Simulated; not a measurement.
# Te6CdSn, PBE: a self-consistent calculation at fixed positions

Program: an electronic-structure code (development build), plane waves with its own PAW datasets. The cell is a known structure type with other elements put in, at an estimated volume. It was generated, and needn't be a real material.

## Input

Lengths are in Å, energies in eV and positions fractional. Keys for the starting density, mixing and convergence are left out.

```yaml
crystal:
  lattice:
    - [7.039567, 0.0, 0.0]
    - [-3.519783, 6.096448, 0.0]
    - [0.0, -4.064294, 6.322934]
  atoms:
    - { symbol: Te, position: [0.421, 0.23, 0.249] }
    - { symbol: Te, position: [0.019, 0.44, 0.249] }
    - { symbol: Te, position: [0.809, 0.828, 0.249] }
    - { symbol: Te, position: [0.579, 0.77, 0.751] }
    - { symbol: Te, position: [0.981, 0.56, 0.751] }
    - { symbol: Te, position: [0.191, 0.172, 0.751] }
    - { symbol: Cd, position: [0.5, 0.0, 0.5] }
    - { symbol: Sn, position: [0.0, 0.0, 0.0] }
kpoints:
  mp_grid: { grid: [3, 4, 3], shift: [0.5, 0.0, 0.5] }
magnetization:
  spin_polarized: false
scf:
  occupations: { method: gaussian, width: 0.0394 }
  lower_state_search: "off"
hamiltonian:
  pseudopotentials: { kind: paw }
  xc: pbe
basis:
  ecutwfc: 420
```

## Result

- Free energy: -56155.2003 eV per cell, -7019.4000 eV per atom (its zero depends on the PAW datasets)
- Energy extrapolated to zero smearing: -56155.1990 eV per cell
- Valence electrons: 130
- k-points at the start of the run: 19
- Spin: not polarised

Electrons near each atom are the smooth valence density's integral over a sphere (radii in Å: Te 1.40, Cd 1.40, Sn 1.40). The spheres may overlap, only waves up to 11 Å⁻¹ are summed, and the values aren't ionic charges.

| Atom | Electrons |
|---|---|
| Te 1 | 13.99 |
| Te 2 | 13.99 |
| Te 3 | 13.98 |
| Te 4 | 13.99 |
| Te 5 | 13.99 |
| Te 6 | 13.98 |
| Cd 7 | 18.52 |
| Sn 8 | 12.58 |

Long-wave Fourier components of the smooth valence density, as its integral over the cell times exp(-iG·r), in electrons:

| h k l | d, Å | Re | Im |
|---|---|---|---|
| 0 0 1 | 6.323 | -5.41 | 0.00 |
| 0 1 -1 | 5.804 | 6.93 | 0.00 |
| 1 0 0 | 5.804 | 6.93 | 0.00 |
| 1 -1 0 | 5.804 | 6.91 | 0.00 |
| 0 1 0 | 5.128 | 19.6 | 0.00 |
| 1 0 -1 | 5.128 | 19.6 | 0.00 |
| 1 -1 1 | 5.128 | 19.6 | 0.00 |
| 1 -1 -1 | 3.743 | 32.2 | 0.00 |
| 0 1 -2 | 3.743 | 32.2 | 0.00 |
| 1 0 1 | 3.743 | 32.2 | 0.00 |
| 1 1 -1 | 3.520 | -4.24 | 0.00 |
| 1 -2 1 | 3.520 | -4.24 | 0.00 |
| 2 -1 0 | 3.520 | -4.25 | 0.00 |
| 0 1 1 | 3.221 | -15.0 | 0.00 |

This state isn't known to be the ground state.
